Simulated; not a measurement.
# Li4O8W2, PBE: a self-consistent calculation at fixed positions

Program: an electronic-structure code (development build), plane waves with its own PAW datasets. The cell is a slab in vacuum. It was generated, and needn't be a real material.

## Input

Lengths are in Å, energies in eV and positions fractional. Keys for the starting density, mixing and convergence are left out.

```yaml
crystal:
  lattice:
    - [5.661131, 0.0, 0.0]
    - [2.682186, 7.076002, 0.0]
    - [0.0, 0.0, 12.521012]
  atoms:
    - { symbol: Li, position: [0.120426, 0.254857, 0.227129] }
    - { symbol: Li, position: [0.407319, 0.940417, 0.069384] }
    - { symbol: Li, position: [0.051209, 0.345879, 0.007545] }
    - { symbol: Li, position: [0.770241, 0.648424, 0.167597] }
    - { symbol: O, position: [0.061987, 0.112456, 0.080016] }
    - { symbol: O, position: [0.812198, 0.863325, 0.083113] }
    - { symbol: O, position: [0.127227, 0.467786, 0.149713] }
    - { symbol: O, position: [0.40712, 0.734359, 0.15259] }
    - { symbol: W, position: [0.768646, 0.0954, 0.141313] }
    - { symbol: W, position: [0.402187, 0.508438, 0.094488] }
    - { symbol: O, position: [0.500218, 0.066577, 0.244603] }
    - { symbol: O, position: [0.660993, 0.375799, 0.199263] }
    - { symbol: O, position: [0.924236, 0.045548, 0.274665] }
    - { symbol: O, position: [0.530662, 0.220529, 0.049983] }
kpoints:
  mp_grid: { grid: [4, 3, 1], shift: [0.0, 0.0, 0.0] }
magnetization:
  spin_polarized: false
scf:
  occupations: { method: fermi_dirac }
  lower_state_search: "off"
hamiltonian:
  pseudopotentials: { kind: paw }
  xc: pbe
basis:
  ecutwfc: 420
```

## Result

- Free energy: -26129.0417 eV per cell, -1866.3601 eV per atom (its zero depends on the PAW datasets)
- Energy extrapolated to zero smearing: -26128.9154 eV per cell
- Valence electrons: 88
- k-points at the start of the run: 7
- Spin: not polarised

Electrons near each atom are the smooth valence density's integral over a sphere (radii in Å: Li 1.40, O 0.95, W 1.40). The spheres may overlap, only waves up to 11 Å⁻¹ are summed, and the values aren't ionic charges.

| Atom | Electrons |
|---|---|
| Li 1 | 3.05 |
| Li 2 | 3.31 |
| Li 3 | 2.77 |
| Li 4 | 3.21 |
| O 5 | 5.75 |
| O 6 | 5.72 |
| O 7 | 5.73 |
| O 8 | 5.66 |
| W 9 | 13.87 |
| W 10 | 12.96 |
| O 11 | 5.47 |
| O 12 | 5.65 |
| O 13 | 5.56 |
| O 14 | 5.85 |

Long-wave Fourier components of the smooth valence density, as its integral over the cell times exp(-iG·r), in electrons:

| h k l | d, Å | Re | Im |
|---|---|---|---|
| 0 0 1 | 12.521 | 50.5 | -59.3 |
| 0 1 0 | 7.076 | 7.48 | -16.2 |
| 0 0 2 | 6.261 | -6.41 | -53.0 |
| 0 1 1 | 6.160 | -11.4 | -14.2 |
| 0 1 -1 | 6.160 | 9.51 | -0.68 |
| 1 0 0 | 5.294 | -7.94 | 7.50 |
| 1 1 0 | 5.218 | 14.1 | 14.2 |
| 1 0 1 | 4.876 | 0.99 | 6.07 |
| 1 0 -1 | 4.876 | -14.0 | -3.67 |
| 1 1 1 | 4.816 | 15.8 | -0.88 |
| 1 1 -1 | 4.816 | -1.06 | 20.4 |
| 0 1 2 | 4.689 | -8.99 | 5.26 |
| 0 1 -2 | 4.689 | -0.51 | -0.59 |
| 0 0 3 | 4.174 | -19.8 | -19.2 |

This state isn't known to be the ground state.
